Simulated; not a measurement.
# TbGe2Co2, PBE: a self-consistent calculation at fixed positions

Program: an electronic-structure code (development build), plane waves with its own PAW datasets. The cell is disordered. It was generated, and needn't be a real material.

## Input

Lengths are in Å, energies in eV and positions fractional. Keys for the starting density, mixing and convergence are left out.

```yaml
crystal:
  lattice:
    - [4.853452, 0.277747, -0.046746]
    - [-0.44877, 4.044069, 0.210294]
    - [-0.674829, 0.145437, 4.127781]
  atoms:
    - { symbol: Tb, position: [0.378463, 0.425701, 0.11062] }
    - { symbol: Ge, position: [0.778172, 0.933321, 0.236175] }
    - { symbol: Ge, position: [0.651058, 0.147474, 0.691095] }
    - { symbol: Co, position: [0.233411, 0.859175, 0.522] }
    - { symbol: Co, position: [0.866217, 0.65046, 0.803723] }
kpoints:
  mp_grid: { grid: [4, 5, 5], shift: [0.5, 0.0, 0.0] }
magnetization:
  spin_polarized: false
scf:
  occupations: { method: fermi_dirac }
  lower_state_search: "off"
hamiltonian:
  pseudopotentials: { kind: paw }
  xc: pbe
basis:
  ecutwfc: 420
```

## Result

- Free energy: -28779.8186 eV per cell, -5755.9637 eV per atom (its zero depends on the PAW datasets)
- Energy extrapolated to zero smearing: -28779.3986 eV per cell
- Valence electrons: 81
- k-points at the start of the run: 50
- Spin: not polarised

Electrons near each atom are the smooth valence density's integral over a sphere (radii in Å: Tb 1.40, Ge 1.40, Co 1.39). The spheres may overlap, only waves up to 11 Å⁻¹ are summed, and the values aren't ionic charges.

| Atom | Electrons |
|---|---|
| Tb 1 | 17.10 |
| Ge 2 | 13.45 |
| Ge 3 | 13.60 |
| Co 4 | 16.75 |
| Co 5 | 17.02 |

Long-wave Fourier components of the smooth valence density, as its integral over the cell times exp(-iG·r), in electrons:

| h k l | d, Å | Re | Im |
|---|---|---|---|
| 1 0 0 | 4.789 | -4.28 | 7.02 |
| 0 0 1 | 4.106 | -1.67 | 5.70 |
| 0 1 0 | 4.050 | 4.99 | 11.9 |
| 1 0 -1 | 3.405 | 7.73 | 0.53 |
| 1 -1 0 | 3.150 | 0.85 | -9.99 |
| 1 1 0 | 3.037 | 2.51 | 24.2 |
| 0 1 1 | 3.032 | -23.1 | -9.76 |
| 1 0 1 | 2.892 | -12.6 | 13.7 |
| 0 1 -1 | 2.755 | -15.5 | -4.07 |
| 1 -1 -1 | 2.754 | -0.71 | 26.6 |
| 1 1 -1 | 2.481 | -17.9 | 18.4 |
| 1 1 1 | 2.405 | -5.19 | 4.35 |
| 2 0 0 | 2.394 | -22.1 | 13.1 |
| 1 -1 1 | 2.305 | 37.4 | -9.89 |

This state isn't known to be the ground state.
